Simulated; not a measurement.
# Eu4Zn4As6, a composed functional: a self-consistent calculation at fixed positions

Program: an electronic-structure code (development build), plane waves with its own PAW datasets. The cell is a crystal's, with a point defect. It was generated, and needn't be a real material.

## Input

Lengths are in Å, energies in eV and positions fractional. Keys for the starting density, mixing and convergence are left out.

```yaml
crystal:
  lattice:
    - [0.076037, 4.123982, 0.020194]
    - [7.919207, -1.918744, -0.016272]
    - [-0.898362, 1.999727, -9.525556]
  atoms:
    - { symbol: Eu, position: [0.251424, 0.860225, 0.357825] }
    - { symbol: Eu, position: [0.702635, 0.120683, 0.656039] }
    - { symbol: Eu, position: [0.423378, 0.74911, 0.944968] }
    - { symbol: Eu, position: [0.570938, 0.242523, 0.067333] }
    - { symbol: Zn, position: [0.007761, 0.774774, 0.654288] }
    - { symbol: As, position: [0.018671, 0.194219, 0.322134] }
    - { symbol: Zn, position: [0.38085, 0.44405, 0.670969] }
    - { symbol: Zn, position: [0.562514, 0.506112, 0.357939] }
    - { symbol: As, position: [0.07208, 0.022156, 0.879019] }
    - { symbol: Zn, position: [0.963371, 0.996354, 0.127972] }
    - { symbol: As, position: [0.126714, 0.507486, 0.217334] }
    - { symbol: As, position: [0.837679, 0.460888, 0.784265] }
    - { symbol: As, position: [0.421883, 0.241683, 0.444575] }
    - { symbol: As, position: [0.568129, 0.768148, 0.551961] }
kpoints:
  mp_grid: { grid: [5, 3, 2], shift: [0.0, 0.5, 0.0] }
magnetization:
  spin_polarized: false
scf:
  occupations: { method: fermi_dirac }
  lower_state_search: "off"
hamiltonian:
  pseudopotentials: { kind: paw }
  xc: { exchange: { pbe: 0.34, slater: 0.66 }, correlation: lyp }
basis:
  ecutwfc: 420
```

## Result

- Free energy: -75956.3413 eV per cell, -5425.4530 eV per atom (its zero depends on the PAW datasets)
- Energy extrapolated to zero smearing: -75954.6052 eV per cell
- Valence electrons: 206
- k-points at the start of the run: 16
- Spin: not polarised

Electrons near each atom are the smooth valence density's integral over a sphere (radii in Å: Eu 1.40, Zn 1.40, As 1.40). The spheres may overlap, only waves up to 11 Å⁻¹ are summed, and the values aren't ionic charges.

| Atom | Electrons |
|---|---|
| Eu 1 | 14.81 |
| Eu 2 | 14.82 |
| Eu 3 | 14.69 |
| Eu 4 | 14.77 |
| Zn 5 | 11.53 |
| As 6 | 14.44 |
| Zn 7 | 11.48 |
| Zn 8 | 11.50 |
| As 9 | 14.14 |
| Zn 10 | 11.54 |
| As 11 | 14.13 |
| As 12 | 14.21 |
| As 13 | 14.52 |
| As 14 | 14.41 |

Long-wave Fourier components of the smooth valence density, as its integral over the cell times exp(-iG·r), in electrons:

| h k l | d, Å | Re | Im |
|---|---|---|---|
| 0 0 1 | 9.536 | -17.5 | -1.31 |
| 0 1 0 | 7.916 | 6.22 | -8.69 |
| 0 1 -1 | 6.403 | 21.3 | -1.84 |
| 0 1 1 | 5.821 | -6.60 | -1.86 |
| 0 0 2 | 4.768 | -11.4 | 3.97 |
| 0 1 -2 | 4.271 | 24.0 | 9.65 |
| 1 0 0 | 3.964 | -6.11 | -7.58 |
| 0 2 0 | 3.958 | -6.25 | 2.57 |
| 0 1 2 | 3.920 | 21.8 | 10.2 |
| 1 0 1 | 3.910 | -5.41 | -4.10 |
| 1 -1 1 | 3.884 | -2.87 | -2.50 |
| 1 -1 0 | 3.861 | 5.86 | -1.61 |
| 0 2 -1 | 3.788 | 21.9 | -7.29 |
| 0 2 1 | 3.537 | 17.0 | -2.81 |

This state isn't known to be the ground state.
